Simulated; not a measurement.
# Cs3F6Mo, r2SCAN +U: a self-consistent calculation at fixed positions

Program: an electronic-structure code (development build), plane waves with its own PAW datasets. The cell is a known structure type with other elements put in, then strained and with its atoms displaced. It was generated, and needn't be a real material.

## Input

Lengths are in Å, energies in eV and positions fractional. Keys for the starting density, mixing and convergence are left out.

```yaml
crystal:
  lattice:
    - [-0.040825, 4.609286, 4.620051]
    - [4.674377, -0.298305, 4.87753]
    - [4.596023, 4.788411, -0.219951]
  atoms:
    - { symbol: Cs, position: [0.490677, 0.500387, 0.503098] }
    - { symbol: Cs, position: [0.26029, 0.240972, 0.261751] }
    - { symbol: Cs, position: [0.756764, 0.747688, 0.747061] }
    - { symbol: F, position: [0.789428, 0.223027, 0.20379] }
    - { symbol: F, position: [0.198309, 0.787217, 0.218681] }
    - { symbol: F, position: [0.21388, 0.781342, 0.762755] }
    - { symbol: F, position: [0.769407, 0.221254, 0.788639] }
    - { symbol: F, position: [0.223378, 0.217385, 0.766061] }
    - { symbol: F, position: [0.767466, 0.78834, 0.225653] }
    - { symbol: Mo, position: [0.999068, 0.990079, 0.010817] }
kpoints:
  mp_grid: { grid: [4, 3, 3], shift: [0.5, 0.0, 0.0] }
magnetization:
  spin_polarized: false
scf:
  occupations: { method: fermi_dirac, width: 0.1239 }
  lower_state_search: "off"
hamiltonian:
  pseudopotentials: { kind: paw }
  xc: r2scan
  hubbard:
    projectors: atomic
    sites: [{ species: Mo, l: d, u: 2.97, j: 0.9 }]
basis:
  ecutwfc: 500
```

## Result

- Free energy: -26890.5551 eV per cell, -2689.0555 eV per atom (its zero depends on the PAW datasets)
- Energy extrapolated to zero smearing: -26890.3925 eV per cell
- Valence electrons: 83
- k-points at the start of the run: 18
- Spin: not polarised

Electrons near each atom are the smooth valence density's integral over a sphere (radii in Å: Cs 1.40, F 0.96, Mo 1.40). The spheres may overlap, only waves up to 11 Å⁻¹ are summed, and the values aren't ionic charges.

| Atom | Electrons |
|---|---|
| Cs 1 | 6.78 |
| Cs 2 | 6.67 |
| Cs 3 | 6.67 |
| F 4 | 6.75 |
| F 5 | 6.75 |
| F 6 | 6.73 |
| F 7 | 6.71 |
| F 8 | 6.71 |
| F 9 | 6.72 |
| Mo 10 | 12.61 |

Eigenvalues of the Hubbard occupation matrices (for one spin):

- Mo 10 4d: 0.29 0.37 0.41 0.75 0.84

Long-wave Fourier components of the smooth valence density, as its integral over the cell times exp(-iG·r), in electrons:

| h k l | d, Å | Re | Im |
|---|---|---|---|
| 0 1 0 | 5.759 | 13.4 | 0.52 |
| 0 0 1 | 5.633 | 11.4 | -0.29 |
| 1 0 0 | 5.375 | 12.6 | 0.04 |
| 1 1 1 | 5.312 | 13.2 | 0.22 |
| 1 1 0 | 4.841 | 18.8 | 1.76 |
| 1 0 1 | 4.829 | 19.4 | 1.54 |
| 0 1 1 | 4.654 | 18.9 | -1.89 |
| 0 1 -1 | 3.600 | 10.8 | 0.82 |
| 1 -1 0 | 3.393 | 10.1 | -1.77 |
| 1 2 1 | 3.365 | 9.58 | -0.06 |
| 1 0 -1 | 3.345 | 9.00 | 3.35 |
| 1 1 2 | 3.311 | 9.29 | -2.61 |
| 2 1 1 | 3.263 | 8.97 | -1.78 |
| 1 -1 1 | 3.007 | 2.38 | -1.34 |

This state isn't known to be the ground state.
